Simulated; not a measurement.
# Al2Se8P2, a composed functional: a self-consistent calculation at fixed positions

Program: an electronic-structure code (development build), plane waves with its own PAW datasets. The cell is a known structure type with other elements put in, then strained and with its atoms displaced. It was generated, and needn't be a real material.

## Input

Lengths are in Å, energies in eV and positions fractional. Keys for the starting density, mixing and convergence are left out.

```yaml
crystal:
  lattice:
    - [5.783985, 0.007489, -0.079792]
    - [0.007569, 5.937059, -0.065064]
    - [-0.128719, -0.10385, 9.524425]
  atoms:
    - { symbol: Al, position: [0.488318, 0.996932, 0.501942] }
    - { symbol: Se, position: [0.199062, 0.25222, 0.129922] }
    - { symbol: Se, position: [0.760528, 0.734238, 0.126268] }
    - { symbol: Se, position: [0.199133, 0.739714, 0.871721] }
    - { symbol: Se, position: [0.807476, 0.259794, 0.871756] }
    - { symbol: Al, position: [0.002224, 0.008761, 1.2e-05] }
    - { symbol: Se, position: [0.747269, 0.804905, 0.627568] }
    - { symbol: Se, position: [0.261335, 0.202288, 0.634585] }
    - { symbol: Se, position: [0.741331, 0.198612, 0.371689] }
    - { symbol: Se, position: [0.253063, 0.805509, 0.374269] }
    - { symbol: P, position: [0.976344, 0.488488, 0.996959] }
    - { symbol: P, position: [0.011109, 0.001382, 0.499712] }
kpoints:
  mp_grid: { grid: [3, 3, 2], shift: [0.5, 0.5, 0.0] }
magnetization:
  spin_polarized: false
scf:
  occupations: { method: fermi_dirac, width: 0.0271 }
  lower_state_search: "off"
hamiltonian:
  pseudopotentials: { kind: paw }
  xc: { exchange: r2scan, correlation: pbe }
basis:
  ecutwfc: 500
```

## Result

- Free energy: -46424.1115 eV per cell, -3868.6760 eV per atom (its zero depends on the PAW datasets)
- Energy extrapolated to zero smearing: -46424.1115 eV per cell
- Valence electrons: 144
- k-points at the start of the run: 10
- Spin: not polarised

Electrons near each atom are the smooth valence density's integral over a sphere (radii in Å: Al 1.40, Se 1.40, P 1.39). The spheres may overlap, only waves up to 11 Å⁻¹ are summed, and the values aren't ionic charges.

| Atom | Electrons |
|---|---|
| Al 1 | 3.13 |
| Se 2 | 15.23 |
| Se 3 | 15.08 |
| Se 4 | 15.12 |
| Se 5 | 15.47 |
| Al 6 | 2.67 |
| Se 7 | 15.19 |
| Se 8 | 15.25 |
| Se 9 | 15.16 |
| Se 10 | 15.35 |
| P 11 | 5.12 |
| P 12 | 4.89 |

Long-wave Fourier components of the smooth valence density, as its integral over the cell times exp(-iG·r), in electrons:

| h k l | d, Å | Re | Im |
|---|---|---|---|
| 0 0 1 | 9.520 | 0.27 | 0.65 |
| 0 1 0 | 5.936 | 18.8 | -0.72 |
| 1 0 0 | 5.782 | 19.9 | 0.68 |
| 0 1 -1 | 5.087 | -21.2 | -0.20 |
| 1 0 -1 | 5.003 | 13.5 | -1.66 |
| 0 1 1 | 4.988 | -21.0 | -0.76 |
| 1 0 1 | 4.883 | 15.3 | 3.61 |
| 0 0 2 | 4.760 | 4.59 | 0.18 |
| 1 1 0 | 4.146 | -2.27 | -4.44 |
| 1 -1 0 | 4.138 | -0.50 | 1.40 |
| 1 1 -1 | 3.851 | -0.32 | -4.28 |
| 1 -1 -1 | 3.801 | -2.71 | 2.90 |
| 1 -1 1 | 3.789 | -0.97 | 1.69 |
| 1 1 1 | 3.754 | -6.91 | -4.58 |

This state isn't known to be the ground state.
